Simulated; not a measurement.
# Cs2Pt3Pd4, a composed functional: a self-consistent calculation at fixed positions

Program: an electronic-structure code (development build), plane waves with its own PAW datasets. The cell is a known structure type with other elements put in, at an estimated volume. It was generated, and needn't be a real material.

## Input

Lengths are in Å, energies in eV and positions fractional. Keys for the starting density, mixing and convergence are left out.

```yaml
crystal:
  lattice:
    - [-3.09149975, 5.24442137, 0.0]
    - [3.09149975, 0.0, 6.43457634]
    - [3.09149975, 5.24442137, 0.0]
  atoms:
    - { symbol: Cs, position: [0.343, 0.686, 0.657] }
    - { symbol: Cs, position: [0.657, 0.314, 0.343] }
    - { symbol: Pt, position: [0.0, 0.0, 0.0] }
    - { symbol: Pd, position: [0.29, 0.24, 0.05] }
    - { symbol: Pd, position: [0.95, 0.24, 0.71] }
    - { symbol: Pd, position: [0.71, 0.76, 0.95] }
    - { symbol: Pd, position: [0.05, 0.76, 0.29] }
    - { symbol: Pt, position: [0.0, 0.0, 0.5] }
    - { symbol: Pt, position: [0.5, 0.0, 0.0] }
kpoints:
  mp_grid: { grid: [4, 3, 4], shift: [0.0, 0.5, 0.0] }
magnetization:
  spin_polarized: false
scf:
  occupations: { method: methfessel_paxton, width: 0.041 }
  lower_state_search: "off"
hamiltonian:
  pseudopotentials: { kind: paw }
  xc: { exchange: { rpw86: 0.11, rpbe: 0.89 }, correlation: pbe }
basis:
  ecutwfc: 420
```

## Result

- Free energy: -76933.5230 eV per cell, -8548.1692 eV per atom (its zero depends on the PAW datasets)
- Energy extrapolated to zero smearing: -76933.5230 eV per cell
- Valence electrons: 144
- k-points at the start of the run: 17
- Spin: not polarised

Electrons near each atom are the smooth valence density's integral over a sphere (radii in Å: Cs 1.40, Pt 1.40, Pd 1.40). The spheres may overlap, only waves up to 11 Å⁻¹ are summed, and the values aren't ionic charges.

| Atom | Electrons |
|---|---|
| Cs 1 | 6.72 |
| Cs 2 | 6.72 |
| Pt 3 | 17.43 |
| Pd 4 | 17.73 |
| Pd 5 | 17.73 |
| Pd 6 | 17.73 |
| Pd 7 | 17.73 |
| Pt 8 | 17.48 |
| Pt 9 | 17.48 |

Long-wave Fourier components of the smooth valence density, as its integral over the cell times exp(-iG·r), in electrons:

| h k l | d, Å | Re | Im |
|---|---|---|---|
| 0 1 0 | 6.435 | 47.0 | 0.00 |
| 1 0 1 | 5.244 | -36.2 | 0.00 |
| 0 0 1 | 4.921 | 29.7 | 0.00 |
| 0 1 1 | 4.921 | 29.7 | 0.00 |
| 1 0 0 | 4.921 | 29.7 | 0.00 |
| 1 -1 0 | 4.921 | 29.7 | 0.00 |
| 1 1 1 | 4.065 | -19.1 | 0.00 |
| 1 -1 1 | 4.065 | -19.1 | 0.00 |
| 0 1 -1 | 3.341 | 3.55 | 0.00 |
| 0 2 1 | 3.341 | 3.55 | 0.00 |
| 1 1 0 | 3.341 | 3.55 | 0.00 |
| 1 -2 0 | 3.341 | 3.55 | 0.00 |
| 0 2 0 | 3.217 | -18.8 | 0.00 |
| 1 -1 -1 | 3.091 | 42.7 | 0.00 |

This state isn't known to be the ground state.
